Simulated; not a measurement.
# N2F6H6Ga2, r2SCAN: a self-consistent calculation at fixed positions

Program: an electronic-structure code (development build), plane waves with its own PAW datasets. The cell is strained, with displaced atoms. It was generated, and needn't be a real material.

## Input

Lengths are in Å, energies in eV and positions fractional. Keys for the starting density, mixing and convergence are left out.

```yaml
crystal:
  lattice:
    - [-5.627404, -0.087804, 0.04168]
    - [-0.087804, -5.330776, 0.170823]
    - [0.006148, 2.510656, 4.708944]
  atoms:
    - { symbol: "N", position: [0.769534, 0.337974, 0.175775] }
    - { symbol: "N", position: [0.225289, 0.839276, 0.177599] }
    - { symbol: F, position: [0.72145, 0.954422, 0.414913] }
    - { symbol: F, position: [0.267409, 0.459365, 0.418392] }
    - { symbol: F, position: [0.501896, 0.400801, 0.80676] }
    - { symbol: F, position: [0.504783, 0.912062, 0.820784] }
    - { symbol: H, position: [0.720548, 0.546855, 0.268992] }
    - { symbol: H, position: [0.283538, 0.718851, 0.266573] }
    - { symbol: H, position: [0.282311, 0.040213, 0.261831] }
    - { symbol: H, position: [0.722687, 0.22083, 0.26467] }
    - { symbol: Ga, position: [0.747085, 0.152284, 0.810851] }
    - { symbol: Ga, position: [0.246806, 0.663122, 0.810243] }
    - { symbol: H, position: [0.934906, 0.36893, 0.236792] }
    - { symbol: H, position: [0.060239, 0.867849, 0.233833] }
    - { symbol: F, position: [0.001776, 0.393353, 0.779625] }
    - { symbol: F, position: [0.007497, 0.884725, 0.772357] }
kpoints:
  mp_grid: { grid: [3, 4, 4], shift: [0.5, 0.0, 0.0] }
magnetization:
  spin_polarized: false
scf:
  occupations: { method: fermi_dirac, width: 0.0362 }
  lower_state_search: "off"
hamiltonian:
  pseudopotentials: { kind: paw }
  xc: r2scan
basis:
  ecutwfc: 500
```

## Result

- Free energy: -13312.7749 eV per cell, -832.0484 eV per atom (its zero depends on the PAW datasets)
- Energy extrapolated to zero smearing: -13312.7749 eV per cell
- Valence electrons: 84
- k-points at the start of the run: 26
- Spin: not polarised

Electrons near each atom are the smooth valence density's integral over a sphere (radii in Å: N 1.02, F 0.96, H 0.66, Ga 1.40). The spheres may overlap, only waves up to 11 Å⁻¹ are summed, and the values aren't ionic charges.

| Atom | Electrons |
|---|---|
| N 1 | 5.76 |
| N 2 | 5.76 |
| F 3 | 6.74 |
| F 4 | 6.75 |
| F 5 | 6.80 |
| F 6 | 6.78 |
| H 7 | 0.92 |
| H 8 | 0.98 |
| H 9 | 0.92 |
| H 10 | 1.03 |
| Ga 11 | 13.31 |
| Ga 12 | 13.40 |
| H 13 | 1.03 |
| H 14 | 1.07 |
| F 15 | 6.77 |
| F 16 | 6.82 |

Long-wave Fourier components of the smooth valence density, as its integral over the cell times exp(-iG·r), in electrons:

| h k l | d, Å | Re | Im |
|---|---|---|---|
| 1 0 0 | 5.625 | 0.18 | -0.13 |
| 0 0 1 | 4.787 | 7.67 | 25.9 |
| 0 1 0 | 4.782 | 0.58 | 0.46 |
| 0 1 -1 | 4.529 | 0.68 | -0.35 |
| 1 1 0 | 3.708 | 20.3 | 17.5 |
| 1 0 1 | 3.670 | -0.35 | 0.26 |
| 1 0 -1 | 3.621 | -0.81 | 0.20 |
| 1 -1 0 | 3.582 | -21.9 | 15.6 |
| 1 1 -1 | 3.563 | 21.1 | -16.9 |
| 1 -1 1 | 3.494 | -19.9 | -17.3 |
| 0 1 1 | 2.817 | 0.50 | 0.16 |
| 2 0 0 | 2.812 | -13.8 | -2.61 |
| 0 1 -2 | 2.663 | 0.19 | -0.67 |
| 0 2 -1 | 2.660 | -13.2 | 0.29 |

This state isn't known to be the ground state.
